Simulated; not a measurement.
# Mo2Eu2, PBE: a self-consistent calculation at fixed positions

Program: an electronic-structure code (development build), plane waves with its own PAW datasets. The cell is a known structure type with other elements put in, at an estimated volume. It was generated, and needn't be a real material.

## Input

Lengths are in Å, energies in eV and positions fractional. Keys for the starting density, mixing and convergence are left out.

```yaml
crystal:
  lattice:
    - [0.0, 3.748017, 3.748017]
    - [3.748017, 0.0, 3.748017]
    - [3.748017, 3.748017, 0.0]
  atoms:
    - { symbol: Mo, position: [0.0, 0.0, 0.0] }
    - { symbol: Mo, position: [0.25, 0.25, 0.25] }
    - { symbol: Eu, position: [0.5, 0.5, 0.5] }
    - { symbol: Eu, position: [0.75, 0.75, 0.75] }
kpoints:
  mp_grid: { grid: [4, 4, 4], shift: [0.0, 0.0, 0.0] }
magnetization:
  spin_polarized: false
scf:
  occupations: { method: fermi_dirac }
  lower_state_search: "off"
hamiltonian:
  pseudopotentials: { kind: paw }
  xc: pbe
basis:
  ecutwfc: 420
```

## Result

- Free energy: -27428.7514 eV per cell, -6857.1878 eV per atom (its zero depends on the PAW datasets)
- Energy extrapolated to zero smearing: -27427.9769 eV per cell
- Valence electrons: 62
- k-points at the start of the run: 8
- Spin: not polarised

Electrons near each atom are the smooth valence density's integral over a sphere (radii in Å: Mo 1.40, Eu 1.40). The spheres may overlap, only waves up to 11 Å⁻¹ are summed, and the values aren't ionic charges.

| Atom | Electrons |
|---|---|
| Mo 1 | 12.21 |
| Mo 2 | 12.21 |
| Eu 3 | 14.81 |
| Eu 4 | 14.81 |

Long-wave Fourier components of the smooth valence density, as its integral over the cell times exp(-iG·r), in electrons:

| h k l | d, Å | Re | Im |
|---|---|---|---|
| 0 1 0 | 4.328 | -2.15 | 2.15 |
| 1 0 0 | 4.328 | -2.15 | 2.15 |
| 1 1 1 | 4.328 | -2.15 | -2.15 |
| 0 0 1 | 4.328 | -2.15 | 2.15 |
| 1 -1 0 | 2.650 | 30.2 | 0.00 |
| 1 2 1 | 2.650 | 30.2 | 0.00 |
| 2 1 1 | 2.650 | 30.2 | 0.00 |
| 0 1 -1 | 2.650 | 30.2 | 0.00 |
| 1 0 -1 | 2.650 | 30.2 | 0.00 |
| 1 1 2 | 2.650 | 30.2 | 0.00 |
| 0 2 1 | 2.260 | -1.79 | -1.79 |
| 1 2 0 | 2.260 | -1.79 | -1.79 |
| 1 -1 1 | 2.260 | -1.79 | 1.79 |
| 1 -1 -1 | 2.260 | -1.79 | -1.79 |

This state isn't known to be the ground state.
